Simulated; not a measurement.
# AuCrI2, HSE06: a self-consistent calculation at fixed positions

Program: an electronic-structure code (development build), plane waves with its own PAW datasets. The cell is a known structure type with other elements put in, then strained and with its atoms displaced. It was generated, and needn't be a real material.

## Input

Lengths are in Å, energies in eV and positions fractional. Keys for the starting density, mixing and convergence are left out.

```yaml
crystal:
  lattice:
    - [2.01029, 3.67332, -0.068125]
    - [-2.072892, 3.709464, 0.002756]
    - [-2.197649, 1.170994, 8.547509]
  atoms:
    - { symbol: Au, position: [0.81689, 0.347516, 0.502254] }
    - { symbol: Cr, position: [0.339843, 0.353597, 0.994992], spin: 3.0 }
    - { symbol: I, position: [0.941563, 0.122311, 0.826576] }
    - { symbol: I, position: [0.71047, 0.561556, 0.173704] }
kpoints:
  mp_grid: { grid: [3, 3, 1], shift: [0, 0, 0] }
magnetization:
  spin_polarized: true
scf:
  occupations: { method: fermi_dirac }
hamiltonian:
  pseudopotentials: { kind: paw }
  xc: hse06
basis:
  ecutwfc: 420
```

## Result

The hybrid ran on the mesh above. Its free energy and density were then corrected to a 5×5×2 mesh, by adding the change that a PBE run showed between the two meshes.

- Free energy: -31564.1698 eV per cell, -7891.0424 eV per atom (its zero depends on the PAW datasets)
- Valence electrons: 67
- k-points at the start of the run: 5
- Spin: collinear
- Total spin moment of the cell: about 5.0 μB

Electrons near each atom are the smooth valence density's integral over a sphere (radii in Å: Au 1.40, Cr 1.40, I 1.40). The spheres may overlap, only waves up to 11 Å⁻¹ are summed, and the values aren't ionic charges. The spin moments are the program's own, from other spheres that don't overlap.

| Atom | Electrons | Spin moment, μB |
|---|---|---|
| Au 1 | 17.67 | 0.04 |
| Cr 2 | 13.11 | 4.07 |
| I 3 | 15.18 | 0.01 |
| I 4 | 15.16 | 0.00 |

Long-wave Fourier components of the smooth valence density, as its integral over the cell times exp(-iG·r), in electrons:

| h k l | d, Å | Re | Im |
|---|---|---|---|
| 0 0 1 | 8.518 | 9.91 | 0.65 |
| 0 0 2 | 4.259 | 11.3 | 0.31 |
| 1 1 0 | 3.662 | 12.5 | -18.0 |
| 0 1 1 | 3.574 | 11.7 | 17.5 |
| 1 1 1 | 3.528 | -12.5 | 24.6 |
| 1 0 0 | 3.493 | 7.64 | 18.4 |
| 1 0 -1 | 3.450 | -13.4 | -25.4 |
| 0 1 0 | 3.445 | -16.1 | -22.4 |
| 1 1 -1 | 3.221 | -0.09 | 3.12 |
| 0 1 2 | 3.165 | -2.23 | -1.85 |
| 1 0 1 | 3.050 | -1.10 | -2.10 |
| 1 0 -2 | 2.967 | -9.99 | -14.1 |
| 1 1 2 | 2.966 | -7.51 | 15.0 |
| 0 1 -1 | 2.913 | -9.72 | -13.6 |

This state isn't known to be the ground state.
